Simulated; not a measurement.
# In2Tl2S4, PBE: a self-consistent calculation at fixed positions

Program: an electronic-structure code (development build), plane waves with its own PAW datasets. The cell is a known structure type with other elements put in, at an estimated volume. It was generated, and needn't be a real material.

## Input

Lengths are in Å, energies in eV and positions fractional. Keys for the starting density, mixing and convergence are left out.

```yaml
crystal:
  lattice:
    - [-3.941451, 3.941451, 3.342057]
    - [3.941451, -3.941451, 3.342057]
    - [3.941451, 3.941451, -3.342057]
  atoms:
    - { symbol: In, position: [0.75, 0.25, 0.5] }
    - { symbol: In, position: [0.25, 0.75, 0.5] }
    - { symbol: Tl, position: [0.25, 0.25, 0.0] }
    - { symbol: Tl, position: [0.75, 0.75, 0.0] }
    - { symbol: S, position: [0.6714, 0.1714, 0.8428] }
    - { symbol: S, position: [0.1714, 0.3286, 0.5] }
    - { symbol: S, position: [0.3286, 0.8286, 0.1572] }
    - { symbol: S, position: [0.8286, 0.6714, 0.5] }
kpoints:
  mp_grid: { grid: [4, 4, 3], shift: [0.0, 0.0, 0.5] }
magnetization:
  spin_polarized: false
scf:
  occupations: { method: fermi_dirac, width: 0.016 }
  lower_state_search: "off"
hamiltonian:
  pseudopotentials: { kind: paw }
  xc: pbe
basis:
  ecutwfc: 420
```

## Result

- Free energy: -37696.3385 eV per cell, -4712.0423 eV per atom (its zero depends on the PAW datasets)
- Energy extrapolated to zero smearing: -37696.3385 eV per cell
- Valence electrons: 76
- k-points at the start of the run: 17
- Spin: not polarised

Electrons near each atom are the smooth valence density's integral over a sphere (radii in Å: In 1.40, Tl 1.40, S 1.32). The spheres may overlap, only waves up to 11 Å⁻¹ are summed, and the values aren't ionic charges.

| Atom | Electrons |
|---|---|
| In 1 | 11.46 |
| In 2 | 11.46 |
| Tl 3 | 11.15 |
| Tl 4 | 11.15 |
| S 5 | 5.25 |
| S 6 | 5.25 |
| S 7 | 5.25 |
| S 8 | 5.25 |

Long-wave Fourier components of the smooth valence density, as the integral over the cell of the density times exp(-iG·r), in electrons:

| h k l | d, Å | Re | Im |
|---|---|---|---|
| 0 0 1 | 5.574 | -4.71 | 0.00 |
| 1 -1 0 | 5.574 | -4.71 | 0.00 |
| 1 -1 1 | 3.942 | 27.5 | 0.00 |
| 1 -1 -1 | 3.942 | 27.5 | 0.00 |
| 1 1 -1 | 3.342 | -19.0 | 0.00 |
| 0 1 1 | 3.118 | 8.33 | 0.00 |
| 0 1 -2 | 3.118 | -8.33 | 0.00 |
| 1 0 1 | 3.118 | -8.33 | 0.00 |
| 1 0 -2 | 3.118 | 8.33 | 0.00 |
| 1 -2 0 | 3.118 | -8.33 | 0.00 |
| 1 -2 1 | 3.118 | 8.33 | 0.00 |
| 2 -1 0 | 3.118 | 8.33 | 0.00 |
| 2 -1 -1 | 3.118 | -8.33 | 0.00 |
| 0 2 -1 | 2.866 | -0.94 | 0.00 |

This state isn't known to be the ground state.
